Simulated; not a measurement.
# OH2, PBE: a self-consistent calculation at fixed positions

Program: an electronic-structure code (development build), plane waves with its own PAW datasets. The system is an isolated atom, molecule or cluster in a periodic box.

## Input

Lengths are in Å, energies in eV and positions fractional. Keys for the starting density, mixing and convergence are left out.

```yaml
crystal:
  lattice:
    - [12.179609, 0.0, 0.0]
    - [0.0, 12.113284, 0.0]
    - [0.0, 0.0, 11.897908]
  atoms:
    - { symbol: O, position: [0.487794418, 0.485525756, 0.467100309] }
    - { symbol: H, position: [0.543703211, 0.541204793, 0.494522784] }
    - { symbol: H, position: [0.456296789, 0.458795207, 0.532899691] }
kpoints:
  mp_grid: { grid: [1, 1, 1], shift: [0.0, 0.0, 0.0] }
magnetization:
  spin_polarized: false
scf:
  occupations: { method: gaussian, width: 0.102 }
  lower_state_search: "off"
hamiltonian:
  pseudopotentials: { kind: paw }
  xc: pbe
basis:
  ecutwfc: 420
```

## Result

- Free energy: -599.1387 eV per cell, -199.7129 eV per atom (its zero depends on the PAW datasets)
- Energy extrapolated to zero smearing: -599.1387 eV per cell
- Valence electrons: 8
- k-points at the start of the run: 1
- Spin: not polarised

Electrons near each atom are the smooth valence density's integral over a sphere (radii in Å: O 0.95, H 0.66). The spheres may overlap, only waves up to 11 Å⁻¹ are summed, and the values aren't ionic charges.

| Atom | Electrons |
|---|---|
| O 1 | 5.95 |
| H 2 | 0.94 |
| H 3 | 1.16 |

Long-wave Fourier components of the smooth valence density, as its integral over the cell times exp(-iG·r), in electrons:

| h k l | d, Å | Re | Im |
|---|---|---|---|
| 1 0 0 | 12.180 | -7.74 | -0.49 |
| 0 1 0 | 12.113 | -7.73 | -0.58 |
| 0 0 1 | 11.898 | -7.65 | -1.21 |
| 1 1 0 | 8.589 | 7.38 | 1.05 |
| 1 -1 0 | 8.589 | 7.58 | -0.09 |
| 1 0 1 | 8.511 | 7.33 | 1.65 |
| 1 0 -1 | 8.511 | 7.47 | -0.72 |
| 0 1 1 | 8.488 | 7.31 | 1.73 |
| 0 1 -1 | 8.488 | 7.48 | -0.62 |
| 1 1 1 | 6.964 | -6.91 | -2.15 |
| 1 1 -1 | 6.964 | -7.21 | 0.15 |
| 1 -1 1 | 6.964 | -7.27 | -1.06 |
| 1 -1 -1 | 6.964 | -7.23 | 1.24 |
| 2 0 0 | 6.090 | 7.02 | 0.91 |

This state isn't known to be the ground state.
